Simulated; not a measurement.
# O2Pd2, PBE: a self-consistent calculation at fixed positions

Program: an electronic-structure code (development build), plane waves with its own PAW datasets. The cell matches entry 4124668 of the Crystallography Open Database, at 1.007 times its volume per atom.

## Input

Lengths are in Å, energies in eV and positions fractional. Keys for the starting density, mixing and convergence are left out.

```yaml
crystal:
  lattice:
    - [3.027265, 0.0, 0.0]
    - [0.0, 3.027265, 0.0]
    - [0.0, 0.0, 5.322774]
  atoms:
    - { symbol: O, position: [0.0, 0.0, 0.25] }
    - { symbol: O, position: [0.0, 0.0, 0.75] }
    - { symbol: Pd, position: [0.5, 0.0, 0.0] }
    - { symbol: Pd, position: [0.0, 0.5, 0.5] }
kpoints:
  mp_grid: { grid: [6, 6, 4], shift: [0.0, 0.0, 0.0] }
magnetization:
  spin_polarized: false
scf:
  occupations: { method: fermi_dirac }
  lower_state_search: "off"
hamiltonian:
  pseudopotentials: { kind: paw }
  xc: pbe
basis:
  ecutwfc: 420
```

## Result

- Free energy: -15077.3808 eV per cell, -3769.3452 eV per atom (its zero depends on the PAW datasets)
- Energy extrapolated to zero smearing: -15077.3635 eV per cell
- Valence electrons: 48
- k-points at the start of the run: 30
- Spin: not polarised

Electrons near each atom are the smooth valence density's integral over a sphere (radii in Å: O 0.95, Pd 1.40). The spheres may overlap, only waves up to 11 Å⁻¹ are summed, and the values aren't ionic charges.

| Atom | Electrons |
|---|---|
| O 1 | 5.70 |
| O 2 | 5.70 |
| Pd 3 | 17.62 |
| Pd 4 | 17.62 |

Long-wave Fourier components of the smooth valence density, as its integral over the cell times exp(-iG·r), in electrons:

| h k l | d, Å | Re | Im |
|---|---|---|---|
| 0 1 0 | 3.027 | 8.61 | 0.00 |
| 1 0 0 | 3.027 | 8.61 | 0.00 |
| 0 0 2 | 2.661 | 13.0 | 0.00 |
| 0 1 1 | 2.631 | 20.7 | 0.00 |
| 0 1 -1 | 2.631 | 20.7 | 0.00 |
| 1 0 1 | 2.631 | -20.7 | 0.00 |
| 1 0 -1 | 2.631 | -20.7 | 0.00 |
| 1 1 0 | 2.141 | -9.77 | 0.00 |
| 1 -1 0 | 2.141 | -9.77 | 0.00 |
| 0 1 2 | 1.999 | -6.07 | 0.00 |
| 0 1 -2 | 1.999 | -6.07 | 0.00 |
| 1 0 2 | 1.999 | -6.07 | 0.00 |
| 1 0 -2 | 1.999 | -6.07 | 0.00 |
| 1 1 2 | 1.668 | -15.2 | 0.00 |

This state isn't known to be the ground state.
